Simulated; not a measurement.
# Gd2Ni4Al6, PBE: a self-consistent calculation at fixed positions

Program: an electronic-structure code (development build), plane waves with its own PAW datasets. The cell is a slab in vacuum. It was generated, and needn't be a real material.

## Input

Lengths are in Å, energies in eV and positions fractional. Keys for the starting density, mixing and convergence are left out.

```yaml
crystal:
  lattice:
    - [4.08342, 0.0, 0.0]
    - [0.028669, -5.297061, 0.0]
    - [0.0, 0.0, 24.52314141]
  atoms:
    - { symbol: Gd, position: [0.994179, 0.940791, 0.34918992] }
    - { symbol: Gd, position: [0.035974, 0.433045, 0.53623569] }
    - { symbol: Ni, position: [0.010596, 0.375274, 0.41426756] }
    - { symbol: Ni, position: [0.027723, 0.91786, 0.59889547] }
    - { symbol: Ni, position: [0.975865, 0.945196, 0.47627759] }
    - { symbol: Ni, position: [0.001158, 0.388281, 0.65338862] }
    - { symbol: Al, position: [0.503824, 0.632603, 0.44075289] }
    - { symbol: Al, position: [0.563227, 0.170059, 0.63053574] }
    - { symbol: Al, position: [0.54761, 0.130968, 0.44586041] }
    - { symbol: Al, position: [0.512127, 0.583591, 0.64056887] }
    - { symbol: Al, position: [0.512662, 0.442152, 0.34661139] }
    - { symbol: Al, position: [0.532014, 0.876337, 0.54700564] }
  symmetry: { detect: false, time_reversal: true }
kpoints:
  mp_grid: { grid: [5, 4, 1], shift: [0.5, 0.5, 0.0] }
magnetization:
  spin_polarized: true
scf:
  occupations: { method: gaussian, width: 0.0119 }
  lower_state_search: "off"
hamiltonian:
  pseudopotentials: { kind: paw }
  xc: pbe
efield:
  axis: 3
  dipole_correction: true
  amplitude: 0.262
basis:
  ecutwfc: 420
```

## Result

- Free energy: -45249.9064 eV per cell, -3770.8255 eV per atom (its zero depends on the PAW datasets)
- Energy extrapolated to zero smearing: -45249.9062 eV per cell
- Valence electrons: 126
- k-points at the start of the run: 10
- Spin: collinear
- Total spin moment of the cell: about 14.2 μB

Electrons near each atom are the smooth valence density's integral over a sphere (radii in Å: Gd 1.40, Ni 1.38, Al 1.40). The spheres may overlap, only waves up to 11 Å⁻¹ are summed, and the values aren't ionic charges. The spin moments are the program's own, from other spheres that don't overlap.

| Atom | Electrons | Spin moment, μB |
|---|---|---|
| Gd 1 | 15.63 | 6.92 |
| Gd 2 | 15.71 | 6.95 |
| Ni 3 | 17.74 | 0.01 |
| Ni 4 | 17.64 | -0.01 |
| Ni 5 | 17.75 | -0.03 |
| Ni 6 | 17.75 | -0.01 |
| Al 7 | 2.25 | -0.01 |
| Al 8 | 2.49 | 0.00 |
| Al 9 | 2.52 | 0.00 |
| Al 10 | 2.34 | 0.00 |
| Al 11 | 1.99 | -0.01 |
| Al 12 | 2.32 | -0.01 |

Long-wave Fourier components of the smooth valence density, as its integral over the cell times exp(-iG·r), in electrons:

| h k l | d, Å | Re | Im |
|---|---|---|---|
| 0 0 1 | 24.523 | -99.5 | 3.62 |
| 0 0 2 | 12.262 | 39.6 | -4.51 |
| 0 0 3 | 8.174 | 12.3 | 1.27 |
| 0 0 4 | 6.131 | -28.3 | 4.61 |
| 0 1 0 | 5.297 | 4.58 | -9.27 |
| 0 1 1 | 5.178 | -0.50 | -4.61 |
| 0 1 -1 | 5.178 | -8.57 | 17.2 |
| 0 0 5 | 4.905 | 12.9 | -9.11 |
| 0 1 2 | 4.863 | 3.32 | 9.51 |
| 0 1 -2 | 4.863 | 4.72 | -8.95 |
| 0 1 3 | 4.445 | -11.7 | -1.19 |
| 0 1 -3 | 4.445 | 6.48 | -9.53 |
| 0 0 6 | 4.087 | 8.58 | 9.01 |
| 1 0 0 | 4.083 | 79.2 | -2.48 |

This state isn't known to be the ground state.
